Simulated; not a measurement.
# Rh4C3, PBE: a self-consistent calculation at fixed positions

Program: an electronic-structure code (development build), plane waves with its own PAW datasets. The cell is a known structure type with other elements put in, at an estimated volume. It was generated, and needn't be a real material.

## Input

Lengths are in Å, energies in eV and positions fractional. Keys for the starting density, mixing and convergence are left out.

```yaml
crystal:
  lattice:
    - [3.223953, 0.0, 0.0]
    - [-1.611976, 2.792026, 0.0]
    - [-1.611976, 0.930675, 8.06392]
  atoms:
    - { symbol: Rh, position: [0.128, 0.872, 0.384] }
    - { symbol: Rh, position: [0.872, 0.128, 0.616] }
    - { symbol: C, position: [0.217, 0.783, 0.651] }
    - { symbol: C, position: [0.783, 0.217, 0.349] }
    - { symbol: Rh, position: [0.293, 0.707, 0.879] }
    - { symbol: Rh, position: [0.707, 0.293, 0.121] }
    - { symbol: C, position: [0.0, 0.0, 0.0] }
kpoints:
  mp_grid: { grid: [6, 6, 3], shift: [0.0, 0.0, 0.5] }
magnetization:
  spin_polarized: false
scf:
  occupations: { method: gaussian, width: 0.0262 }
  lower_state_search: "off"
hamiltonian:
  pseudopotentials: { kind: paw }
  xc: pbe
basis:
  ecutwfc: 420
```

## Result

- Free energy: -26359.0525 eV per cell, -3765.5789 eV per atom (its zero depends on the PAW datasets)
- Energy extrapolated to zero smearing: -26359.0519 eV per cell
- Valence electrons: 80
- k-points at the start of the run: 34
- Spin: not polarised

Electrons near each atom are the smooth valence density's integral over a sphere (radii in Å: Rh 1.40, C 1.06). The spheres may overlap, only waves up to 11 Å⁻¹ are summed, and the values aren't ionic charges.

| Atom | Electrons |
|---|---|
| Rh 1 | 17.39 |
| Rh 2 | 17.39 |
| C 3 | 4.56 |
| C 4 | 4.56 |
| Rh 5 | 17.00 |
| Rh 6 | 17.00 |
| C 7 | 3.93 |

Long-wave Fourier components of the smooth valence density, as its integral over the cell times exp(-iG·r), in electrons:

| h k l | d, Å | Re | Im |
|---|---|---|---|
| 0 0 1 | 8.064 | -1.28 | 0.00 |
| 0 0 2 | 4.032 | 5.18 | 0.00 |
| 0 1 0 | 2.774 | 11.5 | 0.00 |
| 1 0 0 | 2.774 | 11.5 | 0.00 |
| 1 -1 -1 | 2.774 | 11.5 | 0.00 |
| 0 1 1 | 2.720 | -19.3 | 0.00 |
| 1 -1 0 | 2.720 | -19.3 | 0.00 |
| 1 0 -1 | 2.720 | -19.3 | 0.00 |
| 0 0 3 | 2.688 | 4.45 | 0.00 |
| 0 1 -1 | 2.535 | -5.21 | 0.00 |
| 1 -1 -2 | 2.535 | -5.21 | 0.00 |
| 1 0 1 | 2.535 | -5.21 | 0.00 |
| 0 1 2 | 2.418 | -23.1 | 0.00 |
| 1 -1 1 | 2.418 | -23.1 | 0.00 |

This state isn't known to be the ground state.
